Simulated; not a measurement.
# Yb2LiF6Zr, r2SCAN +U: a self-consistent calculation at fixed positions

Program: an electronic-structure code (development build), plane waves with its own PAW datasets. The cell is a known structure type with other elements put in, at an estimated volume. It was generated, and needn't be a real material.

## Input

Lengths are in Å, energies in eV and positions fractional. Keys for the starting density, mixing and convergence are left out.

```yaml
crystal:
  lattice:
    - [0.0, 3.91795984, 3.91795984]
    - [3.91795984, 0.0, 3.91795984]
    - [3.91795984, 3.91795984, 0.0]
  atoms:
    - { symbol: Yb, position: [0.25, 0.25, 0.25] }
    - { symbol: Yb, position: [0.75, 0.75, 0.75] }
    - { symbol: Li, position: [0.5, 0.5, 0.5] }
    - { symbol: F, position: [0.76, 0.24, 0.24] }
    - { symbol: F, position: [0.24, 0.76, 0.24] }
    - { symbol: F, position: [0.24, 0.76, 0.76] }
    - { symbol: F, position: [0.76, 0.24, 0.76] }
    - { symbol: F, position: [0.24, 0.24, 0.76] }
    - { symbol: F, position: [0.76, 0.76, 0.24] }
    - { symbol: Zr, position: [0.0, 0.0, 0.0] }
kpoints:
  mp_grid: { grid: [4, 4, 4], shift: [0.0, 0.0, 0.0] }
magnetization:
  spin_polarized: true
scf:
  occupations: { method: fermi_dirac }
hamiltonian:
  pseudopotentials: { kind: paw }
  xc: r2scan
  hubbard:
    projectors: all-electron-ortho-atomic
    sites: [{ species: Yb, l: f, u_eff: 6.53 }]
basis:
  ecutwfc: 500
```

## Result

- Free energy: -36876.1344 eV per cell, -3687.6134 eV per atom (its zero depends on the PAW datasets)
- Energy extrapolated to zero smearing: -36876.0250 eV per cell
- Valence electrons: 105
- k-points at the start of the run: 8
- Spin: collinear
- Total spin moment of the cell: about -1.4 μB

Electrons near each atom are the smooth valence density's integral over a sphere (radii in Å: Yb 1.40, Li 1.40, F 0.96, Zr 1.40). The spheres may overlap, only waves up to 11 Å⁻¹ are summed, and the values aren't ionic charges. The spin moments are the program's own, from other spheres that don't overlap.

| Atom | Electrons | Spin moment, μB |
|---|---|---|
| Yb 1 | 22.17 | -0.09 |
| Yb 2 | 22.17 | -0.09 |
| Li 3 | 3.42 | 0.00 |
| F 4 | 6.85 | -0.02 |
| F 5 | 6.85 | -0.02 |
| F 6 | 6.85 | -0.02 |
| F 7 | 6.85 | -0.02 |
| F 8 | 6.85 | -0.02 |
| F 9 | 6.85 | -0.02 |
| Zr 10 | 12.07 | -0.27 |

Long-wave Fourier components of the smooth valence density, as its integral over the cell times exp(-iG·r), in electrons:

| h k l | d, Å | Re | Im |
|---|---|---|---|
| 0 0 1 | 4.524 | 8.56 | 0.00 |
| 0 1 0 | 4.524 | 8.56 | 0.00 |
| 1 0 0 | 4.524 | 8.56 | 0.00 |
| 1 1 1 | 4.524 | 8.56 | 0.00 |
| 0 1 1 | 3.918 | -15.7 | 0.00 |
| 1 0 1 | 3.918 | -15.7 | 0.00 |
| 1 1 0 | 3.918 | -15.7 | 0.00 |
| 0 1 -1 | 2.770 | 28.6 | 0.00 |
| 1 0 -1 | 2.770 | 28.6 | 0.00 |
| 1 1 2 | 2.770 | 28.6 | 0.00 |
| 1 2 1 | 2.770 | 28.6 | 0.00 |
| 1 -1 0 | 2.770 | 28.6 | 0.00 |
| 2 1 1 | 2.770 | 28.6 | 0.00 |
| 0 1 2 | 2.363 | 2.19 | 0.00 |

This state isn't known to be the ground state.
